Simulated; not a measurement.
# Mo2S8P2, a composed functional: a self-consistent calculation at fixed positions

Program: an electronic-structure code (development build), plane waves with its own PAW datasets. The cell is a known structure type with other elements put in, then strained and with its atoms displaced. It was generated, and needn't be a real material.

## Input

Lengths are in Å, energies in eV and positions fractional. Keys for the starting density, mixing and convergence are left out.

```yaml
crystal:
  lattice:
    - [5.470835, 3.607883, -0.019127]
    - [5.456774, -3.586811, -0.03318]
    - [0.232007, -0.011498, -6.278509]
  atoms:
    - { symbol: Mo, position: [0.512818, 0.48938, 0.982502] }
    - { symbol: S, position: [0.892106, 0.365759, 0.831357] }
    - { symbol: S, position: [0.632178, 0.083363, 0.134376] }
    - { symbol: S, position: [0.356187, 0.842636, 0.811403] }
    - { symbol: S, position: [0.136853, 0.62463, 0.189472] }
    - { symbol: S, position: [0.653173, 0.60847, 0.297813] }
    - { symbol: S, position: [0.404642, 0.328554, 0.691812] }
    - { symbol: Mo, position: [0.999156, 0.008496, 0.980027] }
    - { symbol: P, position: [0.559537, 0.044093, 0.838] }
    - { symbol: P, position: [0.947596, 0.446392, 0.160988] }
    - { symbol: S, position: [0.126939, 0.133568, 0.321552] }
    - { symbol: S, position: [0.867784, 0.875347, 0.710412] }
kpoints:
  mp_grid: { grid: [3, 3, 3], shift: [0.5, 0.0, 0.0] }
magnetization:
  spin_polarized: false
scf:
  occupations: { method: cold, width: 0.069 }
  lower_state_search: "off"
hamiltonian:
  pseudopotentials: { kind: paw }
  xc: { exchange: { rpw86: 0.3, b88: 0.7 }, correlation: lda }
basis:
  ecutwfc: 420
```

## Result

- Free energy: -19010.6676 eV per cell, -1584.2223 eV per atom (its zero depends on the PAW datasets)
- Energy extrapolated to zero smearing: -19010.6686 eV per cell
- Valence electrons: 86
- k-points at the start of the run: 14
- Spin: not polarised

Electrons near each atom are the smooth valence density's integral over a sphere (radii in Å: Mo 1.40, S 1.32, P 1.39). The spheres may overlap, only waves up to 11 Å⁻¹ are summed, and the values aren't ionic charges.

| Atom | Electrons |
|---|---|
| Mo 1 | 12.71 |
| S 2 | 5.53 |
| S 3 | 5.65 |
| S 4 | 5.59 |
| S 5 | 5.57 |
| S 6 | 5.55 |
| S 7 | 5.64 |
| Mo 8 | 12.87 |
| P 9 | 5.76 |
| P 10 | 5.45 |
| S 11 | 5.36 |
| S 12 | 5.61 |

Long-wave Fourier components of the smooth valence density, as its integral over the cell times exp(-iG·r), in electrons:

| h k l | d, Å | Re | Im |
|---|---|---|---|
| 0 0 1 | 6.277 | 30.5 | 3.62 |
| 1 0 0 | 6.019 | 0.67 | 4.08 |
| 0 1 0 | 5.997 | 0.92 | -3.70 |
| 1 1 0 | 5.459 | 16.4 | -0.64 |
| 0 1 1 | 4.394 | 1.44 | 4.82 |
| 1 0 1 | 4.388 | -0.57 | -2.19 |
| 1 0 -1 | 4.302 | 0.04 | 8.39 |
| 0 1 -1 | 4.280 | -0.36 | -7.53 |
| 1 1 1 | 4.207 | 13.7 | 4.25 |
| 1 1 -1 | 4.037 | 21.6 | -3.05 |
| 1 -1 0 | 3.597 | 13.3 | -0.65 |
| 2 1 0 | 3.253 | -0.46 | -5.57 |
| 1 2 0 | 3.242 | -0.41 | 5.26 |
| 0 0 2 | 3.139 | -0.59 | 4.11 |

This state isn't known to be the ground state.
